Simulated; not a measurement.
# Se2Na3Cu2NbO3, r2SCAN +U: a self-consistent calculation at fixed positions

Program: an electronic-structure code (development build), plane waves with its own PAW datasets. The cell is a stack of two films. It was generated, and needn't be a real material.

## Input

Lengths are in Å, energies in eV and positions fractional. Keys for the starting density, mixing and convergence are left out.

```yaml
crystal:
  lattice:
    - [3.928356, -0.068289, 0.098716]
    - [0.068289, -3.910448, -0.053876]
    - [0.275598, 0.150412, 10.817729]
  atoms:
    - { symbol: Se, position: [0.132388, 0.801777, 0.469692] }
    - { symbol: Se, position: [0.66873, 0.237378, 0.180042] }
    - { symbol: Na, position: [0.137843, 0.806819, 0.112637] }
    - { symbol: Na, position: [0.668916, 0.289436, 0.546656] }
    - { symbol: Cu, position: [0.159218, 0.277511, 0.328383], spin: 1.0 }
    - { symbol: Cu, position: [0.636847, 0.828079, 0.312708], spin: 1.0 }
    - { symbol: Na, position: [0.68006, 0.795447, 0.738922] }
    - { symbol: Nb, position: [0.178568, 0.34305, 0.909185], spin: 1.0 }
    - { symbol: O, position: [0.205111, 0.818154, 0.904484] }
    - { symbol: O, position: [0.676634, 0.341632, 0.89746] }
    - { symbol: O, position: [0.203204, 0.358893, 0.743954] }
kpoints:
  mp_grid: { grid: [5, 5, 2], shift: [0.5, 0.0, 0.0] }
magnetization:
  spin_polarized: true
scf:
  occupations: { method: fermi_dirac, width: 0.0435 }
hamiltonian:
  pseudopotentials: { kind: paw }
  xc: r2scan
  hubbard:
    projectors: all-electron-ortho-atomic
    sites:
      - { species: Cu, l: d, u_eff: 5.16 }
      - { species: Nb, l: d, u_eff: 1.56 }
basis:
  ecutwfc: 500
```

## Result

- Free energy: -34958.3297 eV per cell, -3178.0300 eV per atom (its zero depends on the PAW datasets)
- Energy extrapolated to zero smearing: -34958.3297 eV per cell
- Valence electrons: 128
- k-points at the start of the run: 26
- Spin: collinear, with every site's spin moment under 0.01 μB

Electrons near each atom are the smooth valence density's integral over a sphere (radii in Å: Se 1.40, Na 1.40, Cu 1.40, Nb 1.40, O 0.95). The spheres may overlap, only waves up to 11 Å⁻¹ are summed, and the values aren't ionic charges.

| Atom | Electrons |
|---|---|
| Se 1 | 15.23 |
| Se 2 | 15.36 |
| Na 3 | 8.56 |
| Na 4 | 8.34 |
| Cu 5 | 18.66 |
| Cu 6 | 18.79 |
| Na 7 | 8.24 |
| Nb 8 | 12.32 |
| O 9 | 5.86 |
| O 10 | 5.82 |
| O 11 | 5.75 |

Long-wave Fourier components of the smooth valence density, as its integral over the cell times exp(-iG·r), in electrons:

| h k l | d, Å | Re | Im |
|---|---|---|---|
| 0 0 1 | 10.804 | -7.26 | -25.6 |
| 0 0 2 | 5.402 | -15.5 | 27.2 |
| 1 0 0 | 3.923 | 2.86 | -5.05 |
| 0 1 0 | 3.907 | 4.20 | -6.07 |
| 1 0 1 | 3.749 | 2.80 | 0.14 |
| 0 1 -1 | 3.709 | -2.84 | 3.96 |
| 0 1 1 | 3.641 | -8.31 | -20.5 |
| 1 0 -1 | 3.628 | -5.79 | -3.04 |
| 0 0 3 | 3.601 | -2.35 | 8.71 |
| 1 0 2 | 3.255 | 31.7 | -9.05 |
| 0 1 -2 | 3.211 | -0.93 | 8.98 |
| 0 1 2 | 3.123 | -3.62 | 4.56 |
| 1 0 -2 | 3.099 | -4.00 | -21.8 |
| 1 1 0 | 2.819 | -4.19 | 5.68 |

This state isn't known to be the ground state.
